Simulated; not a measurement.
# LaP, r2SCAN: a self-consistent calculation at fixed positions

Program: an electronic-structure code (development build), plane waves with its own PAW datasets. The cell is a known structure type with other elements put in, then strained and with its atoms displaced. It was generated, and needn't be a real material.

## Input

Lengths are in Å, energies in eV and positions fractional. Keys for the starting density, mixing and convergence are left out.

```yaml
crystal:
  lattice:
    - [0.065814, 2.922843, 3.075944]
    - [2.995031, -0.019673, 3.161432]
    - [2.957497, 2.970796, 0.017861]
  atoms:
    - { symbol: La, position: [0.004543, 0.975165, 0.008267] }
    - { symbol: P, position: [0.483715, 0.505974, 0.495367] }
kpoints:
  mp_grid: { grid: [5, 5, 5], shift: [0.5, 0.0, 0.5] }
magnetization:
  spin_polarized: false
scf:
  occupations: { method: fermi_dirac }
  lower_state_search: "off"
hamiltonian:
  pseudopotentials: { kind: paw }
  xc: r2scan
basis:
  ecutwfc: 500
```

## Result

- Free energy: -7027.3953 eV per cell, -3513.6976 eV per atom (its zero depends on the PAW datasets)
- Energy extrapolated to zero smearing: -7027.3930 eV per cell
- Valence electrons: 16
- k-points at the start of the run: 63
- Spin: not polarised

Electrons near each atom are the smooth valence density's integral over a sphere (radii in Å: La 1.40, P 1.39). The spheres may overlap, only waves up to 11 Å⁻¹ are summed, and the values aren't ionic charges.

| Atom | Electrons |
|---|---|
| La 1 | 8.18 |
| P 2 | 4.60 |

Long-wave Fourier components of the smooth valence density, as its integral over the cell times exp(-iG·r), in electrons:

| h k l | d, Å | Re | Im |
|---|---|---|---|
| 0 1 0 | 3.517 | 2.46 | 0.90 |
| 1 1 1 | 3.489 | 2.50 | 0.14 |
| 0 0 1 | 3.462 | 2.49 | -0.34 |
| 1 0 0 | 3.389 | 2.46 | -0.39 |
| 1 1 0 | 3.108 | 6.25 | 0.66 |
| 1 0 1 | 2.956 | 5.64 | -0.05 |
| 0 1 1 | 2.942 | 5.60 | 0.37 |
| 1 2 1 | 2.174 | 2.36 | 0.46 |
| 0 1 -1 | 2.166 | 2.34 | 0.35 |
| 2 1 1 | 2.118 | 2.17 | 0.17 |
| 1 0 -1 | 2.101 | 2.10 | 0.07 |
| 1 1 2 | 2.096 | 2.05 | 0.09 |
| 1 -1 0 | 2.075 | 1.94 | -0.25 |
| 1 2 0 | 1.884 | 0.99 | 0.32 |

This state isn't known to be the ground state.
